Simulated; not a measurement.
# ZnO3SC4H4, a composed functional: a self-consistent calculation at fixed positions

Program: an electronic-structure code (development build), plane waves with its own PAW datasets. The cell is a crystal's, with a point defect. It was generated, and needn't be a real material.

## Input

Lengths are in Å, energies in eV and positions fractional. Keys for the starting density, mixing and convergence are left out.

```yaml
crystal:
  lattice:
    - [3.671862, 3.162529, -0.093029]
    - [3.742615, -3.252208, -0.063223]
    - [2.06266, 0.006063, -6.242901]
  atoms:
    - { symbol: Zn, position: [0.984691, 0.01933, 0.007004] }
    - { symbol: O, position: [0.826958, 0.192724, 0.739809] }
    - { symbol: S, position: [0.815671, 0.177927, 0.239769] }
    - { symbol: C, position: [0.402633, 0.420895, 0.578253] }
    - { symbol: C, position: [0.595649, 0.62378, 0.408804] }
    - { symbol: H, position: [0.229012, 0.545162, 0.654207] }
    - { symbol: H, position: [0.469957, 0.765491, 0.336873] }
    - { symbol: H, position: [0.294063, 0.30129, 0.503277] }
    - { symbol: H, position: [0.692527, 0.690452, 0.484108] }
    - { symbol: C, position: [0.55407, 0.186981, 0.7326] }
    - { symbol: C, position: [0.82683, 0.475386, 0.21933] }
    - { symbol: O, position: [0.386878, 0.010235, 0.919019] }
    - { symbol: O, position: [0.000916, 0.594451, 0.095993] }
kpoints:
  mp_grid: { grid: [4, 4, 3], shift: [0.0, 0.0, 0.5] }
magnetization:
  spin_polarized: false
scf:
  occupations: { method: fermi_dirac }
  lower_state_search: "off"
hamiltonian:
  pseudopotentials: { kind: paw }
  xc: { exchange: rpbe, correlation: pbe }
basis:
  ecutwfc: 420
```

## Result

- Free energy: -7003.9197 eV per cell, -538.7631 eV per atom (its zero depends on the PAW datasets)
- Energy extrapolated to zero smearing: -7003.9197 eV per cell
- Valence electrons: 56
- k-points at the start of the run: 26
- Spin: not polarised

Electrons near each atom are the smooth valence density's integral over a sphere (radii in Å: Zn 1.40, O 0.95, S 1.32, C 1.06, H 0.66). The spheres may overlap, only waves up to 11 Å⁻¹ are summed, and the values aren't ionic charges.

| Atom | Electrons |
|---|---|
| Zn 1 | 12.33 |
| O 2 | 5.83 |
| S 3 | 6.67 |
| C 4 | 4.63 |
| C 5 | 4.87 |
| H 6 | 0.91 |
| H 7 | 1.05 |
| H 8 | 0.85 |
| H 9 | 1.16 |
| C 10 | 4.61 |
| C 11 | 5.87 |
| O 12 | 5.76 |
| O 13 | 6.22 |

Long-wave Fourier components of the smooth valence density, as its integral over the cell times exp(-iG·r), in electrons:

| h k l | d, Å | Re | Im |
|---|---|---|---|
| 0 0 1 | 6.198 | 11.8 | -0.64 |
| 0 1 0 | 4.786 | 6.44 | -9.10 |
| 1 0 0 | 4.668 | 7.50 | 8.81 |
| 0 1 1 | 4.272 | 22.7 | 7.85 |
| 1 0 1 | 4.225 | 20.9 | -8.59 |
| 1 1 1 | 3.602 | -3.36 | 1.34 |
| 1 1 0 | 3.495 | 9.10 | -1.29 |
| 0 1 -1 | 3.438 | 6.66 | -6.85 |
| 1 0 -1 | 3.374 | 10.7 | 5.11 |
| 1 -1 0 | 3.207 | -0.65 | 0.47 |
| 0 0 2 | 3.099 | 4.28 | -3.14 |
| 0 1 2 | 2.911 | 3.66 | 15.2 |
| 1 0 2 | 2.909 | 5.04 | -18.2 |
| 1 -1 1 | 2.860 | -3.87 | -5.63 |

This state isn't known to be the ground state.
